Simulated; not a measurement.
# Ge2Ru2Li, PBE: a self-consistent calculation at fixed positions

Program: an electronic-structure code (development build), plane waves with its own PAW datasets. The cell is a known structure type with other elements put in, at an estimated volume. It was generated, and needn't be a real material.

## Input

Lengths are in Å, energies in eV and positions fractional. Keys for the starting density, mixing and convergence are left out.

```yaml
crystal:
  lattice:
    - [0.0, 3.974174, 0.0]
    - [3.974174, 0.0, 0.0]
    - [1.987087, 1.987087, -4.615735]
  atoms:
    - { symbol: Ge, position: [0.375, 0.375, 0.25] }
    - { symbol: Ge, position: [0.625, 0.625, 0.75] }
    - { symbol: Ru, position: [0.75, 0.25, 0.5] }
    - { symbol: Ru, position: [0.25, 0.75, 0.5] }
    - { symbol: Li, position: [0.0, 0.0, 0.0] }
kpoints:
  mp_grid: { grid: [5, 5, 4], shift: [0.0, 0.0, 0.5] }
magnetization:
  spin_polarized: false
scf:
  occupations: { method: methfessel_paxton, width: 0.225 }
  lower_state_search: "off"
hamiltonian:
  pseudopotentials: { kind: paw }
  xc: pbe
basis:
  ecutwfc: 420
```

## Result

- Free energy: -20551.5502 eV per cell, -4110.3100 eV per atom (its zero depends on the PAW datasets)
- Energy extrapolated to zero smearing: -20551.5486 eV per cell
- Valence electrons: 63
- k-points at the start of the run: 30
- Spin: not polarised

Electrons near each atom are the smooth valence density's integral over a sphere (radii in Å: Ge 1.40, Ru 1.40, Li 1.40). The spheres may overlap, only waves up to 11 Å⁻¹ are summed, and the values aren't ionic charges.

| Atom | Electrons |
|---|---|
| Ge 1 | 14.03 |
| Ge 2 | 14.03 |
| Ru 3 | 15.67 |
| Ru 4 | 15.67 |
| Li 5 | 2.67 |

Long-wave Fourier components of the smooth valence density, as its integral over the cell times exp(-iG·r), in electrons:

| h k l | d, Å | Re | Im |
|---|---|---|---|
| 0 0 1 | 4.616 | -23.4 | 0.00 |
| 0 1 0 | 3.650 | -13.1 | 0.00 |
| 0 1 1 | 3.650 | -13.1 | 0.00 |
| 1 0 0 | 3.650 | -13.1 | 0.00 |
| 1 0 1 | 3.650 | -13.1 | 0.00 |
| 1 1 1 | 2.810 | 2.20 | 0.00 |
| 1 -1 0 | 2.810 | 2.20 | 0.00 |
| 0 1 2 | 2.433 | 13.7 | 0.00 |
| 0 1 -1 | 2.433 | 13.7 | 0.00 |
| 1 0 2 | 2.433 | 13.7 | 0.00 |
| 1 0 -1 | 2.433 | 13.7 | 0.00 |
| 1 1 0 | 2.400 | 16.8 | 0.00 |
| 1 1 2 | 2.400 | 16.8 | 0.00 |
| 1 -1 1 | 2.400 | 16.8 | 0.00 |

This state isn't known to be the ground state.
